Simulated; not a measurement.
# Ba2Ti2O6, r2SCAN: a self-consistent calculation at fixed positions

Program: an electronic-structure code (development build), plane waves with its own PAW datasets. The cell matches entry 9016638 of the Crystallography Open Database, at 1.046 times its volume per atom.

## Input

Lengths are in Å, energies in eV and positions fractional. Keys for the starting density, mixing and convergence are left out.

```yaml
crystal:
  lattice:
    - [-4.04766898, -2.88043916, 2.88805253]
    - [0.0, 0.0, 5.77610505]
    - [-4.04766898, 2.88043916, 2.88805253]
  atoms:
    - { symbol: Ba, position: [0.0, 0.0, 0.0] }
    - { symbol: Ba, position: [0.5, 0.5, 0.5] }
    - { symbol: Ti, position: [0.25, 0.2669, 0.25] }
    - { symbol: Ti, position: [0.75, 0.7669, 0.75] }
    - { symbol: O, position: [0.0, 0.401, 0.0] }
    - { symbol: O, position: [0.5, 0.901, 0.5] }
    - { symbol: O, position: [0.494, 0.4986, 0.006] }
    - { symbol: O, position: [0.994, 0.9986, 0.506] }
    - { symbol: O, position: [0.006, 0.4986, 0.494] }
    - { symbol: O, position: [0.506, 0.9986, 0.994] }
kpoints:
  mp_grid: { grid: [4, 4, 4], shift: [0.5, 0.0, 0.5] }
magnetization:
  spin_polarized: false
scf:
  occupations: { method: fermi_dirac }
hamiltonian:
  pseudopotentials: { kind: paw }
  xc: r2scan
basis:
  ecutwfc: 500
```

## Result

- Free energy: -20365.3784 eV per cell, -2036.5378 eV per atom (its zero depends on the PAW datasets)
- Energy extrapolated to zero smearing: -20365.3784 eV per cell
- Valence electrons: 80
- k-points at the start of the run: 17
- Spin: not polarised

Electrons near each atom are the smooth valence density's integral over a sphere (radii in Å: Ba 1.40, Ti 1.40, O 0.95). The spheres may overlap, only waves up to 11 Å⁻¹ are summed, and the values aren't ionic charges.

| Atom | Electrons |
|---|---|
| Ba 1 | 7.48 |
| Ba 2 | 7.48 |
| Ti 3 | 11.30 |
| Ti 4 | 11.30 |
| O 5 | 5.70 |
| O 6 | 5.70 |
| O 7 | 5.70 |
| O 8 | 5.70 |
| O 9 | 5.70 |
| O 10 | 5.70 |

Long-wave Fourier components of the smooth valence density, as its integral over the cell times exp(-iG·r), in electrons:

| h k l | d, Å | Re | Im |
|---|---|---|---|
| 0 1 1 | 4.079 | -15.0 | -3.46 |
| 1 1 0 | 4.079 | -15.0 | -3.46 |
| 1 0 1 | 4.048 | -17.0 | 0.00 |
| 1 2 1 | 2.888 | 5.02 | 5.17 |
| 1 0 -1 | 2.880 | 11.3 | 0.00 |
| 0 1 -1 | 2.873 | 12.8 | -7.32 |
| 1 1 2 | 2.873 | 12.8 | -7.32 |
| 1 -1 0 | 2.873 | 12.8 | 7.32 |
| 2 1 1 | 2.873 | 12.8 | -7.32 |
| 0 2 0 | 2.351 | 9.81 | 9.88 |
| 2 2 2 | 2.351 | 9.81 | 9.88 |
| 0 0 2 | 2.347 | 14.5 | 0.00 |
| 2 0 0 | 2.347 | 14.5 | 0.00 |
| 0 2 2 | 2.039 | 26.1 | 4.17 |

This state isn't known to be the ground state.
